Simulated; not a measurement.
# Bi2Te2S, revPBE: a self-consistent calculation at fixed positions

Program: an electronic-structure code (development build), plane waves with its own PAW datasets. The cell matches entry 9012420 of the Crystallography Open Database, at 0.965 times its volume per atom.

## Input

Lengths are in Å, energies in eV and positions fractional. Keys for the starting density, mixing and convergence are left out.

```yaml
crystal:
  lattice:
    - [10.1877267, 0.0, 0.0]
    - [9.29461583, 4.17131578, 0.0]
    - [9.29461583, 1.99004543, 3.66601047]
  atoms:
    - { symbol: Bi, position: [0.392, 0.392, 0.392] }
    - { symbol: Bi, position: [0.608, 0.608, 0.608] }
    - { symbol: Te, position: [0.788, 0.788, 0.788] }
    - { symbol: Te, position: [0.212, 0.212, 0.212] }
    - { symbol: S, position: [0.0, 0.0, 0.0] }
kpoints:
  mp_grid: { grid: [5, 5, 5], shift: [0.0, 0.0, 0.0] }
magnetization:
  spin_polarized: false
scf:
  occupations: { method: tetrahedron }
  lower_state_search: "off"
hamiltonian:
  pseudopotentials: { kind: paw }
  xc: revpbe
basis:
  ecutwfc: 420
```

## Result

- Free energy: -39693.7045 eV per cell, -7938.7409 eV per atom (its zero depends on the PAW datasets)
- Valence electrons: 68
- k-points at the start of the run: 19
- Spin: not polarised

Electrons near each atom are the smooth valence density's integral over a sphere (radii in Å: Bi 1.40, Te 1.40, S 1.32). The spheres may overlap, only waves up to 11 Å⁻¹ are summed, and the values aren't ionic charges.

| Atom | Electrons |
|---|---|
| Bi 1 | 12.65 |
| Bi 2 | 12.65 |
| Te 3 | 14.04 |
| Te 4 | 14.04 |
| S 5 | 5.22 |

Long-wave Fourier components of the smooth valence density, as its integral over the cell times exp(-iG·r), in electrons:

| h k l | d, Å | Re | Im |
|---|---|---|---|
| 1 1 1 | 9.886 | -1.76 | 0.00 |
| 2 2 2 | 4.943 | -12.7 | 0.00 |
| 1 0 0 | 3.666 | -6.01 | 0.00 |
| 0 0 1 | 3.666 | -6.01 | 0.00 |
| 0 1 0 | 3.666 | -6.01 | 0.00 |
| 0 1 1 | 3.585 | -11.8 | 0.00 |
| 1 1 0 | 3.585 | -11.8 | 0.00 |
| 1 0 1 | 3.585 | -11.8 | 0.00 |
| 2 1 1 | 3.307 | -0.85 | 0.00 |
| 1 1 2 | 3.307 | -0.85 | 0.00 |
| 1 2 1 | 3.307 | -0.85 | 0.00 |
| 3 3 3 | 3.295 | 3.18 | 0.00 |
| 1 2 2 | 3.136 | 36.8 | 0.00 |
| 2 1 2 | 3.136 | 36.8 | 0.00 |

This state isn't known to be the ground state.
